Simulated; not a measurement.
# Lu2I2O2, r2SCAN: a self-consistent calculation at fixed positions

Program: an electronic-structure code (development build), plane waves with its own PAW datasets. The cell is strained, with displaced atoms. It was generated, and needn't be a real material.

## Input

Lengths are in Å, energies in eV and positions fractional. Keys for the starting density, mixing and convergence are left out.

```yaml
crystal:
  lattice:
    - [3.829481, -0.030842, 0.061108]
    - [-0.030842, 3.848964, -0.00889]
    - [0.145527, -0.021171, 8.915845]
  atoms:
    - { symbol: Lu, position: [0.763469, 0.771881, 0.370903] }
    - { symbol: Lu, position: [0.245862, 0.2799, 0.620716] }
    - { symbol: I, position: [0.239405, 0.269335, 0.164879] }
    - { symbol: I, position: [0.773235, 0.733328, 0.81453] }
    - { symbol: O, position: [0.771808, 0.24016, 0.473909] }
    - { symbol: O, position: [0.229569, 0.755796, 0.494568] }
kpoints:
  mp_grid: { grid: [5, 5, 2], shift: [0.5, 0.0, 0.0] }
magnetization:
  spin_polarized: false
scf:
  occupations: { method: fermi_dirac }
  lower_state_search: "off"
hamiltonian:
  pseudopotentials: { kind: paw }
  xc: r2scan
basis:
  ecutwfc: 500
```

## Result

- Free energy: -45692.3123 eV per cell, -7615.3854 eV per atom (its zero depends on the PAW datasets)
- Energy extrapolated to zero smearing: -45692.3123 eV per cell
- Valence electrons: 96
- k-points at the start of the run: 26
- Spin: not polarised

Electrons near each atom are the smooth valence density's integral over a sphere (radii in Å: Lu 1.40, I 1.40, O 0.95). The spheres may overlap, only waves up to 11 Å⁻¹ are summed, and the values aren't ionic charges.

| Atom | Electrons |
|---|---|
| Lu 1 | 23.14 |
| Lu 2 | 22.91 |
| I 3 | 15.19 |
| I 4 | 15.20 |
| O 5 | 5.82 |
| O 6 | 5.81 |

Long-wave Fourier components of the smooth valence density, as its integral over the cell times exp(-iG·r), in electrons:

| h k l | d, Å | Re | Im |
|---|---|---|---|
| 0 0 1 | 8.912 | -30.6 | -1.17 |
| 0 0 2 | 4.456 | -4.74 | 0.09 |
| 0 1 0 | 3.849 | -3.23 | 0.19 |
| 1 0 0 | 3.828 | 6.12 | -0.17 |
| 1 0 1 | 3.559 | 4.82 | -0.65 |
| 0 1 -1 | 3.539 | -5.83 | 3.39 |
| 0 1 1 | 3.528 | 4.03 | -5.06 |
| 1 0 -1 | 3.477 | -8.28 | -0.53 |
| 0 0 3 | 2.971 | -3.81 | -4.57 |
| 1 0 2 | 2.951 | -51.3 | -2.36 |
| 0 1 -2 | 2.919 | 49.4 | -9.46 |
| 0 1 2 | 2.906 | -46.3 | 2.27 |
| 1 0 -2 | 2.858 | 49.7 | -5.61 |
| 1 -1 0 | 2.736 | 41.7 | 3.88 |

This state isn't known to be the ground state.
